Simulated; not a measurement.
# LaBi2O4I, a composed functional: a self-consistent calculation at fixed positions

Program: an electronic-structure code (development build), plane waves with its own PAW datasets. The cell is strained, with displaced atoms. It was generated, and needn't be a real material.

## Input

Lengths are in Å, energies in eV and positions fractional. Keys for the starting density, mixing and convergence are left out.

```yaml
crystal:
  lattice:
    - [4.207625, -0.036244, -0.002444]
    - [-0.036244, 4.041376, 0.089806]
    - [-0.005897, 0.216736, 9.944696]
  atoms:
    - { symbol: La, position: [0.998632, 0.019099, 0.010342] }
    - { symbol: Bi, position: [0.482896, 0.506897, 0.745322] }
    - { symbol: Bi, position: [0.487577, 0.500341, 0.262234] }
    - { symbol: O, position: [0.528121, 0.955707, 0.832332] }
    - { symbol: O, position: [0.988253, 0.531183, 0.853758] }
    - { symbol: O, position: [0.475926, 0.984813, 0.141267] }
    - { symbol: O, position: [0.994685, 0.56458, 0.165887] }
    - { symbol: I, position: [0.986093, 7.8e-05, 0.49052] }
kpoints:
  mp_grid: { grid: [3, 3, 1], shift: [0, 0, 0] }
magnetization:
  spin_polarized: false
scf:
  occupations: { method: cold, width: 0.0326 }
hamiltonian:
  pseudopotentials: { kind: paw }
  xc:
    exchange: hjs_pbesol
    correlation: pbesol
    exx: { coeff: 0.241, omega: 0.195 }
basis:
  ecutwfc: 420
```

## Result

The hybrid ran on the mesh above. Its free energy and density were then corrected to a 4×5×2 mesh, by adding the change that a PBEsol run showed between the two meshes.

- Free energy: -40467.9056 eV per cell, -5058.4882 eV per atom (its zero depends on the PAW datasets)
- Valence electrons: 82
- k-points at the start of the run: 5
- Spin: not polarised

Electrons near each atom are the smooth valence density's integral over a sphere (radii in Å: La 1.40, Bi 1.40, O 0.95, I 1.40). The spheres may overlap, only waves up to 11 Å⁻¹ are summed, and the values aren't ionic charges.

| Atom | Electrons |
|---|---|
| La 1 | 8.13 |
| Bi 2 | 12.67 |
| Bi 3 | 12.53 |
| O 4 | 5.68 |
| O 5 | 5.62 |
| O 6 | 5.66 |
| O 7 | 5.66 |
| I 8 | 15.10 |

Long-wave Fourier components of the smooth valence density, as the integral over the cell of the density times exp(-iG·r), in electrons:

| h k l | d, Å | Re | Im |
|---|---|---|---|
| 0 0 1 | 9.937 | 5.37 | -1.37 |
| 0 0 2 | 4.969 | -9.74 | 1.67 |
| 1 0 0 | 4.207 | -1.17 | -0.01 |
| 0 1 0 | 4.038 | -1.12 | 4.75 |
| 1 0 -1 | 3.875 | -4.11 | 1.32 |
| 1 0 1 | 3.873 | -6.49 | -2.60 |
| 0 1 1 | 3.800 | -5.46 | 1.32 |
| 0 1 -1 | 3.685 | -4.81 | 2.67 |
| 0 0 3 | 3.312 | -21.8 | -3.67 |
| 1 0 -2 | 3.212 | 33.0 | 1.10 |
| 1 0 2 | 3.210 | 29.6 | 3.00 |
| 0 1 2 | 3.203 | 31.6 | -4.22 |
| 0 1 -2 | 3.068 | 30.3 | -1.28 |
| 1 -1 0 | 2.939 | 11.9 | 1.72 |

This state isn't known to be the ground state.
